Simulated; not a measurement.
# LiNi3N, r2SCANh: a self-consistent calculation at fixed positions

Program: an electronic-structure code (development build), plane waves with its own PAW datasets. The cell is a known structure type with other elements put in, at an estimated volume. It was generated, and needn't be a real material.

## Input

Lengths are in Å, energies in eV and positions fractional. Keys for the starting density, mixing and convergence are left out.

```yaml
crystal:
  lattice:
    - [3.600927, 0.0, 0.0]
    - [0.0, 3.600927, 0.0]
    - [0.0, 0.0, 3.600927]
  atoms:
    - { symbol: Li, position: [0.0, 0.0, 0.0] }
    - { symbol: Ni, position: [0.0, 0.5, 0.5] }
    - { symbol: Ni, position: [0.5, 0.0, 0.5] }
    - { symbol: Ni, position: [0.5, 0.5, 0.0] }
    - { symbol: "N", position: [0.5, 0.5, 0.5] }
kpoints:
  mp_grid: { grid: [3, 3, 3], shift: [0, 0, 0] }
magnetization:
  spin_polarized: false
scf:
  occupations: { method: fermi_dirac }
hamiltonian:
  pseudopotentials: { kind: paw }
  xc: r2scanh
basis:
  ecutwfc: 500
```

## Result

The hybrid ran on the mesh above. Its free energy and density were then corrected to a 5×5×5 mesh, by adding the change that an r2SCAN run showed between the two meshes.

- Free energy: -18122.3096 eV per cell, -3624.4619 eV per atom (its zero depends on the PAW datasets)
- Valence electrons: 62
- k-points at the start of the run: 4
- Spin: not polarised

Electrons near each atom are the smooth valence density's integral over a sphere (radii in Å: Li 1.40, Ni 1.38, N 1.02). The spheres may overlap, only waves up to 11 Å⁻¹ are summed, and the values aren't ionic charges.

| Atom | Electrons |
|---|---|
| Li 1 | 3.29 |
| Ni 2 | 18.66 |
| Ni 3 | 18.66 |
| Ni 4 | 18.66 |
| N 5 | 5.54 |

Long-wave Fourier components of the smooth valence density, as its integral over the cell times exp(-iG·r), in electrons:

| h k l | d, Å | Re | Im |
|---|---|---|---|
| 0 0 1 | 3.601 | -16.3 | 0.00 |
| 0 1 0 | 3.601 | -16.3 | 0.00 |
| 1 0 0 | 3.601 | -16.3 | 0.00 |
| 0 1 1 | 2.546 | -7.97 | 0.00 |
| 0 1 -1 | 2.546 | -7.97 | 0.00 |
| 1 0 1 | 2.546 | -7.97 | 0.00 |
| 1 0 -1 | 2.546 | -7.97 | 0.00 |
| 1 1 0 | 2.546 | -7.97 | 0.00 |
| 1 -1 0 | 2.546 | -7.97 | 0.00 |
| 1 1 1 | 2.079 | 31.8 | 0.00 |
| 1 1 -1 | 2.079 | 31.8 | 0.00 |
| 1 -1 1 | 2.079 | 31.8 | 0.00 |
| 1 -1 -1 | 2.079 | 31.8 | 0.00 |
| 0 0 2 | 1.800 | 31.8 | 0.00 |

This state isn't known to be the ground state.
